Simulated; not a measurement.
# VRh2Sn, ωPBEh: a self-consistent calculation at fixed positions

Program: an electronic-structure code (development build), plane waves with its own PAW datasets. The cell matches entry 1522973 of the Crystallography Open Database, at 1.000 times its volume per atom.

## Input

Lengths are in Å, energies in eV and positions fractional. Keys for the starting density, mixing and convergence are left out.

```yaml
crystal:
  lattice:
    - [0.0, 3.096561, 3.096561]
    - [3.096561, 0.0, 3.096561]
    - [3.096561, 3.096561, 0.0]
  atoms:
    - { symbol: V, position: [0.5, 0.5, 0.5] }
    - { symbol: Rh, position: [0.25, 0.25, 0.25] }
    - { symbol: Rh, position: [0.75, 0.75, 0.75] }
    - { symbol: Sn, position: [0.0, 0.0, 0.0] }
kpoints:
  mp_grid: { grid: [3, 3, 3], shift: [0, 0, 0] }
magnetization:
  spin_polarized: false
scf:
  occupations: { method: methfessel_paxton, width: 0.0566 }
hamiltonian:
  pseudopotentials: { kind: paw }
  xc: wpbeh
basis:
  ecutwfc: 420
```

## Result

The hybrid ran on the mesh above. Its free energy and density were then corrected to a 5×5×5 mesh, by adding the change that a PBE run showed between the two meshes.

- Free energy: -21743.1877 eV per cell, -5435.7969 eV per atom (its zero depends on the PAW datasets)
- Valence electrons: 61
- k-points at the start of the run: 4
- Spin: not polarised

Electrons near each atom are the smooth valence density's integral over a sphere (radii in Å: V 1.40, Rh 1.40, Sn 1.40). The spheres may overlap, only waves up to 11 Å⁻¹ are summed, and the values aren't ionic charges.

| Atom | Electrons |
|---|---|
| V 1 | 12.16 |
| Rh 2 | 16.55 |
| Rh 3 | 16.55 |
| Sn 4 | 12.58 |

Long-wave Fourier components of the smooth valence density, as the integral over the cell of the density times exp(-iG·r), in electrons:

| h k l | d, Å | Re | Im |
|---|---|---|---|
| 0 0 1 | 3.576 | 0.05 | 0.00 |
| 0 1 0 | 3.576 | 0.05 | 0.00 |
| 1 0 0 | 3.576 | 0.05 | 0.00 |
| 1 1 1 | 3.576 | 0.05 | 0.00 |
| 0 1 1 | 3.097 | -5.30 | 0.00 |
| 1 0 1 | 3.097 | -5.30 | 0.00 |
| 1 1 0 | 3.097 | -5.30 | 0.00 |
| 0 1 -1 | 2.190 | 27.3 | 0.00 |
| 1 0 -1 | 2.190 | 27.3 | 0.00 |
| 1 1 2 | 2.190 | 27.3 | 0.00 |
| 1 2 1 | 2.190 | 27.3 | 0.00 |
| 1 -1 0 | 2.190 | 27.3 | 0.00 |
| 2 1 1 | 2.190 | 27.3 | 0.00 |
| 1 1 -1 | 1.867 | -0.40 | 0.00 |

This state isn't known to be the ground state.
